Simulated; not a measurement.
# Li2Cu2Mo2O8, PBE +U: a self-consistent calculation at fixed positions

Program: an electronic-structure code (development build), plane waves with its own PAW datasets. The cell is a known structure type with other elements put in, at an estimated volume. It was generated, and needn't be a real material.

## Input

Lengths are in Å, energies in eV and positions fractional. Keys for the starting density, mixing and convergence are left out.

```yaml
crystal:
  lattice:
    - [0.0, 5.86503843, 0.0]
    - [5.71662049, 0.0, 0.0]
    - [2.85831024, 2.93251872, -4.42124297]
  atoms:
    - { symbol: Li, position: [0.0, 0.0, 0.5] }
    - { symbol: Li, position: [0.0, 0.5, 0.5] }
    - { symbol: Cu, position: [0.0, 0.0, 0.0] }
    - { symbol: Cu, position: [0.5, 0.0, 0.0] }
    - { symbol: Mo, position: [0.636, 0.386, 0.228] }
    - { symbol: Mo, position: [0.364, 0.614, 0.772] }
    - { symbol: O, position: [0.2912, 0.2748, 0.4504] }
    - { symbol: O, position: [0.7584, 0.2748, 0.4504] }
    - { symbol: O, position: [0.7088, 0.7252, 0.5496] }
    - { symbol: O, position: [0.2416, 0.7252, 0.5496] }
    - { symbol: O, position: [0.2493, 0.2345, 0.0014] }
    - { symbol: O, position: [0.2493, 0.7641, 0.0014] }
    - { symbol: O, position: [0.7507, 0.2359, 0.9986] }
    - { symbol: O, position: [0.7507, 0.7655, 0.9986] }
kpoints:
  mp_grid: { grid: [4, 4, 4], shift: [0.0, 0.0, 0.5] }
magnetization:
  spin_polarized: true
scf:
  occupations: { method: cold, width: 0.0156 }
hamiltonian:
  pseudopotentials: { kind: paw }
  xc: pbe
  hubbard:
    projectors: all-electron-ortho-atomic
    sites:
      - { species: Cu, l: d, u_eff: 6.77 }
      - { species: Mo, l: d, u_eff: 3.82 }
basis:
  ecutwfc: 420
```

## Result

- Free energy: -28102.3992 eV per cell, -2007.3142 eV per atom (its zero depends on the PAW datasets)
- Energy extrapolated to zero smearing: -28102.3992 eV per cell
- Valence electrons: 120
- k-points at the start of the run: 17
- Spin: collinear, with every site's spin moment under 0.01 μB

Electrons near each atom are the smooth valence density's integral over a sphere (radii in Å: Li 1.40, Cu 1.40, Mo 1.40, O 0.95). The spheres may overlap, only waves up to 11 Å⁻¹ are summed, and the values aren't ionic charges.

| Atom | Electrons |
|---|---|
| Li 1 | 3.08 |
| Li 2 | 3.08 |
| Cu 3 | 19.06 |
| Cu 4 | 19.06 |
| Mo 5 | 14.72 |
| Mo 6 | 14.72 |
| O 7 | 5.84 |
| O 8 | 5.84 |
| O 9 | 5.84 |
| O 10 | 5.84 |
| O 11 | 5.78 |
| O 12 | 5.78 |
| O 13 | 5.78 |
| O 14 | 5.78 |

Long-wave Fourier components of the smooth valence density, as its integral over the cell times exp(-iG·r), in electrons:

| h k l | d, Å | Re | Im |
|---|---|---|---|
| 1 0 0 | 4.888 | -11.4 | 0.00 |
| 1 0 1 | 4.888 | 11.4 | 0.00 |
| 0 1 0 | 4.801 | 16.7 | 0.00 |
| 0 1 1 | 4.801 | 16.7 | 0.00 |
| 0 0 1 | 4.421 | 32.6 | 0.00 |
| 1 1 0 | 3.004 | 15.4 | 0.00 |
| 1 -1 1 | 3.004 | -15.4 | 0.00 |
| 1 -1 -1 | 3.004 | 15.4 | 0.00 |
| 1 1 2 | 3.004 | -15.4 | 0.00 |
| 2 0 1 | 2.933 | 10.4 | 0.00 |
| 0 2 1 | 2.858 | 39.6 | 0.00 |
| 1 0 2 | 2.634 | 12.8 | 0.00 |
| 1 0 -1 | 2.634 | -12.8 | 0.00 |
| 0 1 2 | 2.620 | 43.5 | 0.00 |

This state isn't known to be the ground state.
